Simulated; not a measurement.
# Rh16Ti16, r2SCAN +U: a self-consistent calculation at fixed positions

Program: an electronic-structure code (development build), plane waves with its own PAW datasets. The cell is strained, with displaced atoms. It was generated, and needn't be a real material.

## Input

Lengths are in Å, energies in eV and positions fractional. Keys for the starting density, mixing and convergence are left out.

```yaml
crystal:
  lattice:
    - [4.164793, 4.187692, -3.295952]
    - [-4.15446, 8.298188, -0.083191]
    - [4.161702, -0.063243, 6.509371]
  atoms:
    - { symbol: Rh, position: [0.017395, 0.994283, 0.015431] }
    - { symbol: Rh, position: [0.970014, 0.505279, 0.47842] }
    - { symbol: Rh, position: [0.501271, 0.253237, 0.775654] }
    - { symbol: Rh, position: [0.25513, 0.372365, 0.127853] }
    - { symbol: Rh, position: [0.523782, 0.732362, 0.247883] }
    - { symbol: Rh, position: [0.262536, 0.871119, 0.622839] }
    - { symbol: Rh, position: [0.730552, 0.13334, 0.380001] }
    - { symbol: Rh, position: [0.742753, 0.60759, 0.847447] }
    - { symbol: Ti, position: [0.984698, 0.231137, 0.242245] }
    - { symbol: Ti, position: [0.018497, 0.729037, 0.773361] }
    - { symbol: Ti, position: [0.498094, 0.008429, 0.516954] }
    - { symbol: Ti, position: [0.242443, 0.132823, 0.86451] }
    - { symbol: Ti, position: [0.507227, 0.494332, 0.989071] }
    - { symbol: Ti, position: [0.256422, 0.617657, 0.365862] }
    - { symbol: Ti, position: [0.766582, 0.377462, 0.630694] }
    - { symbol: Ti, position: [0.745871, 0.862733, 0.129649] }
    - { symbol: Ti, position: [0.125237, 0.43459, 0.79512] }
    - { symbol: Ti, position: [0.124155, 0.920066, 0.299146] }
    - { symbol: Ti, position: [0.597828, 0.193342, 0.060785] }
    - { symbol: Ti, position: [0.355802, 0.289857, 0.429372] }
    - { symbol: Ti, position: [0.634601, 0.69627, 0.565848] }
    - { symbol: Ti, position: [0.378947, 0.81024, 0.939617] }
    - { symbol: Ti, position: [0.878788, 0.057868, 0.70511] }
    - { symbol: Ti, position: [0.853447, 0.574993, 0.174297] }
    - { symbol: Rh, position: [0.130618, 0.195247, 0.541291] }
    - { symbol: Rh, position: [0.122392, 0.693944, 0.067799] }
    - { symbol: Rh, position: [0.384659, 0.079842, 0.189142] }
    - { symbol: Rh, position: [0.619692, 0.447854, 0.320416] }
    - { symbol: Rh, position: [0.3728, 0.552027, 0.679405] }
    - { symbol: Rh, position: [0.624568, 0.941715, 0.823117] }
    - { symbol: Rh, position: [0.869115, 0.312428, 0.937406] }
    - { symbol: Rh, position: [0.8794, 0.827606, 0.440428] }
kpoints:
  mp_grid: { grid: [3, 2, 3], shift: [0.5, 0.0, 0.0] }
magnetization:
  spin_polarized: false
scf:
  occupations: { method: gaussian, width: 0.0501 }
  lower_state_search: "off"
hamiltonian:
  pseudopotentials: { kind: paw }
  xc: r2scan
  hubbard:
    projectors: all-electron-ortho-atomic
    sites: [{ species: Ti, l: d, u_eff: 3.79 }]
basis:
  ecutwfc: 500
```

## Result

- Free energy: -142675.8784 eV per cell, -4458.6212 eV per atom (its zero depends on the PAW datasets)
- Energy extrapolated to zero smearing: -142675.8604 eV per cell
- Valence electrons: 464
- k-points at the start of the run: 10
- Spin: not polarised

Electrons near each atom are the smooth valence density's integral over a sphere (radii in Å: Rh 1.40, Ti 1.40). The spheres may overlap, only waves up to 11 Å⁻¹ are summed, and the values aren't ionic charges.

| Atom | Electrons |
|---|---|
| Rh 1 | 16.69 |
| Rh 2 | 16.63 |
| Rh 3 | 16.76 |
| Rh 4 | 16.62 |
| Rh 5 | 16.76 |
| Rh 6 | 16.56 |
| Rh 7 | 16.60 |
| Rh 8 | 16.80 |
| Ti 9 | 11.22 |
| Ti 10 | 11.17 |
| Ti 11 | 11.13 |
| Ti 12 | 11.14 |
| Ti 13 | 11.27 |
| Ti 14 | 11.11 |
| Ti 15 | 11.29 |
| Ti 16 | 11.18 |
| Ti 17 | 11.21 |
| Ti 18 | 11.23 |
| Ti 19 | 11.38 |
| Ti 20 | 11.46 |
| Ti 21 | 11.26 |
| Ti 22 | 11.09 |
| Ti 23 | 11.06 |
| Ti 24 | 11.28 |
| Rh 25 | 16.77 |
| Rh 26 | 16.78 |
| Rh 27 | 16.76 |
| Rh 28 | 16.62 |
| Rh 29 | 16.60 |
| Rh 30 | 16.63 |
| Rh 31 | 16.67 |
| Rh 32 | 16.62 |

Eigenvalues of the Hubbard occupation matrices (for one spin):

- Ti 9 3d: 0.16 0.18 0.26 0.36 0.38
- Ti 10 3d: 0.16 0.22 0.25 0.32 0.41
- Ti 11 3d: 0.15 0.18 0.27 0.35 0.39
- Ti 12 3d: 0.15 0.21 0.25 0.32 0.41
- Ti 13 3d: 0.16 0.18 0.29 0.31 0.42
- Ti 14 3d: 0.16 0.18 0.28 0.33 0.38
- Ti 15 3d: 0.17 0.19 0.26 0.33 0.41
- Ti 16 3d: 0.14 0.20 0.23 0.34 0.46
- Ti 17 3d: 0.14 0.19 0.23 0.32 0.50
- Ti 18 3d: 0.16 0.18 0.23 0.31 0.47
- Ti 19 3d: 0.17 0.19 0.29 0.34 0.37
- Ti 20 3d: 0.19 0.19 0.27 0.30 0.41
- Ti 21 3d: 0.16 0.17 0.26 0.34 0.41
- Ti 22 3d: 0.14 0.19 0.24 0.33 0.45
- Ti 23 3d: 0.14 0.18 0.22 0.34 0.46
- Ti 24 3d: 0.17 0.19 0.29 0.33 0.39

Long-wave Fourier components of the smooth valence density, as its integral over the cell times exp(-iG·r), in electrons:

| h k l | d, Å | Re | Im |
|---|---|---|---|
| 0 1 0 | 8.636 | -4.13 | -2.88 |
| 0 0 1 | 7.468 | 2.63 | -2.33 |
| 1 0 0 | 6.488 | -5.64 | 2.85 |
| 0 1 -1 | 6.482 | 0.33 | 2.34 |
| 1 1 0 | 6.030 | -3.30 | -0.93 |
| 1 1 -1 | 5.173 | 2.36 | 5.41 |
| 0 1 1 | 5.072 | 2.57 | -3.28 |
| 1 0 -1 | 4.929 | -1.23 | 0.24 |
| 1 0 1 | 4.868 | -2.48 | -3.54 |
| 1 -1 0 | 4.621 | 5.34 | -9.96 |
| 1 1 1 | 4.324 | 9.16 | 3.92 |
| 0 2 0 | 4.318 | -4.50 | -5.89 |
| 0 2 -1 | 4.207 | 1.89 | -5.44 |
| 1 -1 1 | 4.161 | -2.06 | -14.3 |

This state isn't known to be the ground state.
